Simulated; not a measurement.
# Cu8Cd2Ho2, r2SCAN: a self-consistent calculation at fixed positions

Program: an electronic-structure code (development build), plane waves with its own PAW datasets. The cell matches entry 7222713 of the Crystallography Open Database, at 0.964 times its volume per atom.

## Input

Lengths are in Å, energies in eV and positions fractional. Keys for the starting density, mixing and convergence are left out.

```yaml
crystal:
  lattice:
    - [3.57106674, 3.57106674, 7.14213348]
    - [7.14213348, 3.57106674, 3.57106674]
    - [3.57106674, 7.14213348, 3.57106674]
  atoms:
    - { symbol: Cu, position: [0.187115, 0.187115, 0.187115], spin: 1.0 }
    - { symbol: Cu, position: [0.687115, 0.687115, 0.687115], spin: -1.0 }
    - { symbol: Cu, position: [0.438655, 0.935575, 0.438655], spin: 1.0 }
    - { symbol: Cu, position: [0.938655, 0.435575, 0.938655], spin: -1.0 }
    - { symbol: Cu, position: [0.435575, 0.938655, 0.938655], spin: 1.0 }
    - { symbol: Cu, position: [0.935575, 0.438655, 0.438655], spin: -1.0 }
    - { symbol: Cu, position: [0.438655, 0.438655, 0.935575], spin: 1.0 }
    - { symbol: Cu, position: [0.938655, 0.938655, 0.435575], spin: -1.0 }
    - { symbol: Cd, position: [0.0, 0.0, 0.0], spin: 0.0 }
    - { symbol: Cd, position: [0.5, 0.5, 0.5], spin: 0.0 }
    - { symbol: Ho, position: [0.375, 0.375, 0.375], spin: 4.0 }
    - { symbol: Ho, position: [0.875, 0.875, 0.875], spin: -4.0 }
kpoints:
  mp_grid: { grid: [4, 4, 4], shift: [0.0, 0.0, 0.0] }
magnetization:
  spin_polarized: true
scf:
  occupations: { method: fermi_dirac, width: 0.0104 }
hamiltonian:
  pseudopotentials: { kind: paw }
  xc: r2scan
basis:
  ecutwfc: 500
```

## Result

- Free energy: -92253.1136 eV per cell, -7687.7595 eV per atom (its zero depends on the PAW datasets)
- Energy extrapolated to zero smearing: -92253.1110 eV per cell
- Valence electrons: 234
- k-points at the start of the run: 36 (the crystal's symmetry wasn't imposed)
- Spin: collinear

Electrons near each atom are the smooth valence density's integral over a sphere (radii in Å: Cu 1.40, Cd 1.40, Ho 1.40). The spheres may overlap, only waves up to 11 Å⁻¹ are summed, and the values aren't ionic charges. The spin moments are the program's own, from other spheres that don't overlap.

| Atom | Electrons | Spin moment, μB |
|---|---|---|
| Cu 1 | 18.78 | 0.01 |
| Cu 2 | 18.78 | -0.01 |
| Cu 3 | 18.78 | 0.00 |
| Cu 4 | 18.78 | 0.00 |
| Cu 5 | 18.78 | 0.00 |
| Cu 6 | 18.78 | 0.00 |
| Cu 7 | 18.78 | 0.00 |
| Cu 8 | 18.78 | 0.00 |
| Cd 9 | 18.84 | -0.01 |
| Cd 10 | 18.84 | 0.01 |
| Ho 11 | 18.82 | 3.98 |
| Ho 12 | 18.82 | -3.98 |

Long-wave Fourier components of the smooth valence density, as its integral over the cell times exp(-iG·r), in electrons:

| h k l | d, Å | Re | Im |
|---|---|---|---|
| 0 1 1 | 4.123 | -13.7 | -14.9 |
| 1 0 1 | 4.123 | -13.7 | -14.9 |
| 1 1 0 | 4.123 | -13.7 | -14.9 |
| 2 2 2 | 4.123 | -13.7 | 14.9 |
| 1 1 2 | 3.571 | -1.14 | 0.01 |
| 2 1 1 | 3.571 | -1.14 | 0.01 |
| 1 2 1 | 3.571 | -1.14 | 0.01 |
| 0 1 -1 | 2.525 | 47.0 | 0.00 |
| 1 0 -1 | 2.525 | 47.0 | 0.00 |
| 1 -1 0 | 2.525 | 47.0 | 0.00 |
| 3 2 3 | 2.525 | 47.0 | 0.00 |
| 2 3 3 | 2.525 | 47.0 | 0.00 |
| 3 3 2 | 2.525 | 47.0 | 0.00 |
| 0 0 2 | 2.153 | 54.2 | 54.0 |

This state isn't known to be the ground state. An open f shell has many self-consistent states, and a run often ends in a higher one.
